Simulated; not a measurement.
# NdF6Ho2, r2SCAN: a self-consistent calculation at fixed positions

Program: an electronic-structure code (development build), plane waves with its own PAW datasets. The cell is a known structure type with other elements put in, at an estimated volume. It was generated, and needn't be a real material.

## Input

Lengths are in Å, energies in eV and positions fractional. Keys for the starting density, mixing and convergence are left out.

```yaml
crystal:
  lattice:
    - [2.814607, 4.875038, 0.0]
    - [-2.814607, 4.875038, 0.0]
    - [0.0, 0.0, 5.27233]
  atoms:
    - { symbol: Nd, position: [0.0, 0.0, 0.0] }
    - { symbol: F, position: [0.6724, 0.3276, 0.255] }
    - { symbol: F, position: [0.0, 0.6724, 0.255] }
    - { symbol: F, position: [0.3276, 0.0, 0.255] }
    - { symbol: F, position: [0.0, 0.3276, 0.745] }
    - { symbol: F, position: [0.3276, 0.6724, 0.745] }
    - { symbol: F, position: [0.6724, 0.0, 0.745] }
    - { symbol: Ho, position: [0.3333, 0.3334, 0.5] }
    - { symbol: Ho, position: [0.6667, 0.6666, 0.5] }
kpoints:
  mp_grid: { grid: [4, 4, 4], shift: [0.0, 0.0, 0.5] }
magnetization:
  spin_polarized: false
scf:
  occupations: { method: fermi_dirac }
  lower_state_search: standard
hamiltonian:
  pseudopotentials: { kind: paw }
  xc: r2scan
basis:
  ecutwfc: 500
```

## Result

- Free energy: -34872.6095 eV per cell, -3874.7344 eV per atom (its zero depends on the PAW datasets)
- Energy extrapolated to zero smearing: -34872.0568 eV per cell
- Valence electrons: 98
- k-points at the start of the run: 20
- Spin: not polarised

Electrons near each atom are the smooth valence density's integral over a sphere (radii in Å: Nd 1.40, F 0.96, Ho 1.40). The spheres may overlap, only waves up to 11 Å⁻¹ are summed, and the values aren't ionic charges.

| Atom | Electrons |
|---|---|
| Nd 1 | 11.72 |
| F 2 | 6.78 |
| F 3 | 6.78 |
| F 4 | 6.78 |
| F 5 | 6.78 |
| F 6 | 6.78 |
| F 7 | 6.78 |
| Ho 8 | 19.19 |
| Ho 9 | 19.19 |

Long-wave Fourier components of the smooth valence density, as its integral over the cell times exp(-iG·r), in electrons:

| h k l | d, Å | Re | Im |
|---|---|---|---|
| 0 0 1 | 5.272 | -26.2 | 0.00 |
| 0 1 0 | 4.875 | -6.42 | 0.00 |
| 1 1 0 | 4.875 | -6.40 | 0.00 |
| 1 0 0 | 4.875 | -6.40 | 0.00 |
| 0 1 1 | 3.579 | 23.3 | 0.00 |
| 0 1 -1 | 3.579 | 23.3 | 0.00 |
| 1 1 1 | 3.579 | 23.2 | 0.00 |
| 1 1 -1 | 3.579 | 23.2 | 0.00 |
| 1 0 1 | 3.579 | 23.2 | 0.00 |
| 1 0 -1 | 3.579 | 23.2 | 0.00 |
| 1 2 0 | 2.815 | 16.5 | 0.00 |
| 1 -1 0 | 2.815 | 16.5 | 0.00 |
| 2 1 0 | 2.815 | 16.5 | 0.00 |
| 0 0 2 | 2.636 | 0.16 | 0.00 |

This state isn't known to be the ground state.
